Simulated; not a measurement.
# Cu2Eu3Zn2Sb4, r2SCAN: a self-consistent calculation at fixed positions

Program: an electronic-structure code (development build), plane waves with its own PAW datasets. The cell is a known structure type with other elements put in, at an estimated volume. It was generated, and needn't be a real material.

## Input

Lengths are in Å, energies in eV and positions fractional. Keys for the starting density, mixing and convergence are left out.

```yaml
crystal:
  lattice:
    - [4.376849, 0.0, 0.0]
    - [-2.188425, 3.790467, 0.0]
    - [0.0, 0.0, 16.041416]
  atoms:
    - { symbol: Cu, position: [0.3333, 0.6667, 0.1364] }
    - { symbol: Cu, position: [0.6667, 0.3333, 0.8636] }
    - { symbol: Eu, position: [0.0, 0.0, 0.0] }
    - { symbol: Zn, position: [0.3333, 0.6667, 0.5596] }
    - { symbol: Zn, position: [0.6667, 0.3333, 0.4404] }
    - { symbol: Eu, position: [0.0, 0.0, 0.2729] }
    - { symbol: Eu, position: [0.0, 0.0, 0.7271] }
    - { symbol: Sb, position: [0.3333, 0.6667, 0.8641] }
    - { symbol: Sb, position: [0.6667, 0.3333, 0.1359] }
    - { symbol: Sb, position: [0.3333, 0.6667, 0.394] }
    - { symbol: Sb, position: [0.6667, 0.3333, 0.606] }
kpoints:
  mp_grid: { grid: [5, 5, 2], shift: [0.0, 0.0, 0.0] }
magnetization:
  spin_polarized: false
scf:
  occupations: { method: gaussian, width: 0.0303 }
  lower_state_search: standard
hamiltonian:
  pseudopotentials: { kind: paw }
  xc: r2scan
basis:
  ecutwfc: 500
```

## Result

- Free energy: -72235.8349 eV per cell, -6566.8941 eV per atom (its zero depends on the PAW datasets)
- Energy extrapolated to zero smearing: -72235.8251 eV per cell
- Valence electrons: 173
- k-points at the start of the run: 26 (the crystal's symmetry wasn't imposed)
- Spin: not polarised

Electrons near each atom are the smooth valence density's integral over a sphere (radii in Å: Cu 1.40, Eu 1.40, Zn 1.40, Sb 1.40). The spheres may overlap, only waves up to 11 Å⁻¹ are summed, and the values aren't ionic charges.

| Atom | Electrons |
|---|---|
| Cu 1 | 18.67 |
| Cu 2 | 18.67 |
| Eu 3 | 14.67 |
| Zn 4 | 11.35 |
| Zn 5 | 11.35 |
| Eu 6 | 14.71 |
| Eu 7 | 14.71 |
| Sb 8 | 13.38 |
| Sb 9 | 13.38 |
| Sb 10 | 13.37 |
| Sb 11 | 13.37 |

Long-wave Fourier components of the smooth valence density, as its integral over the cell times exp(-iG·r), in electrons:

| h k l | d, Å | Re | Im |
|---|---|---|---|
| 0 0 1 | 16.041 | 10.7 | 0.00 |
| 0 0 3 | 5.347 | -23.7 | 0.00 |
| 0 0 4 | 4.010 | -38.4 | 0.00 |
| 0 1 0 | 3.791 | -12.2 | 0.01 |
| 1 -1 0 | 3.791 | -12.2 | 0.00 |
| 1 0 0 | 3.791 | -12.2 | 0.01 |
| 0 1 1 | 3.689 | 20.1 | 0.00 |
| 0 1 -1 | 3.689 | -4.77 | 0.00 |
| 1 -1 1 | 3.689 | 20.1 | 0.00 |
| 1 -1 -1 | 3.689 | -4.73 | 0.00 |
| 1 0 1 | 3.689 | -4.77 | 0.00 |
| 1 0 -1 | 3.689 | 20.1 | 0.00 |
| 0 1 2 | 3.427 | -11.7 | 0.00 |
| 0 1 -2 | 3.427 | -18.6 | -0.01 |

This state isn't known to be the ground state.
